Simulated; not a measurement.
# K2OsBr6, PBE: a self-consistent calculation at fixed positions

Program: an electronic-structure code (development build), plane waves with its own PAW datasets. The cell is a slab in vacuum. It was generated, and needn't be a real material.

## Input

Lengths are in Å, energies in eV and positions fractional. Keys for the starting density, mixing and convergence are left out.

```yaml
crystal:
  lattice:
    - [7.535325, 0.0, 0.0]
    - [-0.266775, 10.683175, 0.0]
    - [0.0, 0.0, 15.470304]
  atoms:
    - { symbol: K, position: [0.640069, 0.393168, 0.052163] }
    - { symbol: K, position: [0.584119, 0.877921, 0.064346] }
    - { symbol: Os, position: [0.126618, 0.130891, 0.05452] }
    - { symbol: Br, position: [0.343966, 0.134315, 0.183911] }
    - { symbol: Br, position: [0.862939, 0.622245, 0.182796] }
    - { symbol: Br, position: [0.386409, 0.626613, 0.195335] }
    - { symbol: Br, position: [0.871999, 0.137617, 0.168258] }
    - { symbol: Br, position: [0.109821, 0.368363, 0.055829] }
    - { symbol: Br, position: [0.143519, 0.898288, 0.058008] }
kpoints:
  mp_grid: { grid: [3, 2, 1], shift: [0.0, 0.5, 0.0] }
magnetization:
  spin_polarized: false
scf:
  occupations: { method: fermi_dirac }
  lower_state_search: "off"
hamiltonian:
  pseudopotentials: { kind: paw }
  xc: pbe
basis:
  ecutwfc: 420
```

## Result

- Free energy: -31161.6036 eV per cell, -3462.4004 eV per atom (its zero depends on the PAW datasets)
- Energy extrapolated to zero smearing: -31161.4305 eV per cell
- Valence electrons: 76
- k-points at the start of the run: 3
- Spin: not polarised

Electrons near each atom are the smooth valence density's integral over a sphere (radii in Å: K 1.40, Os 1.40, Br 1.40). The spheres may overlap, only waves up to 11 Å⁻¹ are summed, and the values aren't ionic charges.

| Atom | Electrons |
|---|---|
| K 1 | 7.76 |
| K 2 | 7.77 |
| Os 3 | 14.46 |
| Br 4 | 5.97 |
| Br 5 | 5.88 |
| Br 6 | 5.87 |
| Br 7 | 5.97 |
| Br 8 | 6.02 |
| Br 9 | 6.05 |

Long-wave Fourier components of the smooth valence density, as its integral over the cell times exp(-iG·r), in electrons:

| h k l | d, Å | Re | Im |
|---|---|---|---|
| 0 0 1 | 15.470 | 54.4 | -41.4 |
| 0 1 0 | 10.683 | 9.65 | -11.8 |
| 0 1 1 | 8.791 | 6.45 | -14.4 |
| 0 1 -1 | 8.791 | 13.2 | -8.67 |
| 0 0 2 | 7.735 | 15.6 | -46.4 |
| 1 0 0 | 7.533 | 7.36 | -9.31 |
| 1 0 1 | 6.773 | 4.10 | -9.65 |
| 1 0 -1 | 6.773 | 10.5 | -5.91 |
| 0 1 2 | 6.265 | 1.02 | -16.5 |
| 0 1 -2 | 6.265 | 15.5 | -2.22 |
| 1 -1 0 | 6.230 | 13.3 | 0.26 |
| 1 1 0 | 6.085 | -0.69 | -21.3 |
| 1 -1 1 | 5.779 | 11.8 | -5.19 |
| 1 -1 -1 | 5.779 | 10.8 | 5.28 |

This state isn't known to be the ground state.
